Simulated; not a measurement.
# Rb2PbCl6, a composed functional: a self-consistent calculation at fixed positions

Program: an electronic-structure code (development build), plane waves with its own PAW datasets. The cell is a known structure type with other elements put in, at an estimated volume, with no exact symmetry. It was generated, and needn't be a real material.

## Input

Lengths are in Å, energies in eV and positions fractional. Keys for the starting density, mixing and convergence are left out.

```yaml
crystal:
  lattice:
    - [0.07109913, 5.07465939, 5.09114175]
    - [5.09202246, 0.10422824, 5.05801264]
    - [5.0998462, 5.04935401, 0.0964045]
  atoms:
    - { symbol: Rb, position: [0.251669, 0.244265, 0.256355] }
    - { symbol: Rb, position: [0.749872, 0.747969, 0.752501] }
    - { symbol: Pb, position: [0.003986, 0.011783, 0.99376] }
    - { symbol: Cl, position: [0.751942, 0.238285, 0.241067] }
    - { symbol: Cl, position: [0.244221, 0.75412, 0.246274] }
    - { symbol: Cl, position: [0.227995, 0.759465, 0.766538] }
    - { symbol: Cl, position: [0.754968, 0.237742, 0.770839] }
    - { symbol: Cl, position: [0.234789, 0.236238, 0.766459] }
    - { symbol: Cl, position: [0.757539, 0.76348, 0.234651] }
kpoints:
  mp_grid: { grid: [3, 3, 3], shift: [0.5, 0.5, 0.5] }
magnetization:
  spin_polarized: false
scf:
  occupations: { method: fermi_dirac }
  lower_state_search: "off"
hamiltonian:
  pseudopotentials: { kind: paw }
  xc: { exchange: { b88: 0.15, rpw86: 0.85 }, correlation: pbe }
basis:
  ecutwfc: 420
```

## Result

- Free energy: -25155.1261 eV per cell, -2795.0140 eV per atom (its zero depends on the PAW datasets)
- Energy extrapolated to zero smearing: -25155.1261 eV per cell
- Valence electrons: 74
- k-points at the start of the run: 14
- Spin: not polarised

Electrons near each atom are the smooth valence density's integral over a sphere (radii in Å: Rb 1.40, Pb 1.40, Cl 1.28). The spheres may overlap, only waves up to 11 Å⁻¹ are summed, and the values aren't ionic charges.

| Atom | Electrons |
|---|---|
| Rb 1 | 7.43 |
| Rb 2 | 7.43 |
| Pb 3 | 12.31 |
| Cl 4 | 6.27 |
| Cl 5 | 6.24 |
| Cl 6 | 6.25 |
| Cl 7 | 6.28 |
| Cl 8 | 6.31 |
| Cl 9 | 6.24 |

Long-wave Fourier components of the smooth valence density, as the integral over the cell of the density times exp(-iG·r), in electrons:

| h k l | d, Å | Re | Im |
|---|---|---|---|
| 1 1 1 | 5.915 | 13.7 | -0.57 |
| 1 0 0 | 5.806 | 13.3 | -0.16 |
| 0 0 1 | 5.766 | 14.1 | 0.30 |
| 0 1 0 | 5.754 | 13.8 | -0.71 |
| 0 1 1 | 5.060 | 8.84 | -0.49 |
| 1 1 0 | 5.025 | 8.80 | -0.50 |
| 1 0 1 | 5.008 | 8.77 | 1.80 |
| 2 1 1 | 3.594 | 10.0 | -0.13 |
| 1 2 1 | 3.587 | 10.1 | -1.66 |
| 1 1 2 | 3.587 | 10.2 | 0.10 |
| 1 0 -1 | 3.544 | 10.1 | -0.82 |
| 1 -1 0 | 3.532 | 9.96 | 0.04 |
| 0 1 -1 | 3.502 | 9.98 | -0.90 |
| 1 2 2 | 3.077 | 6.84 | -0.80 |

This state isn't known to be the ground state.
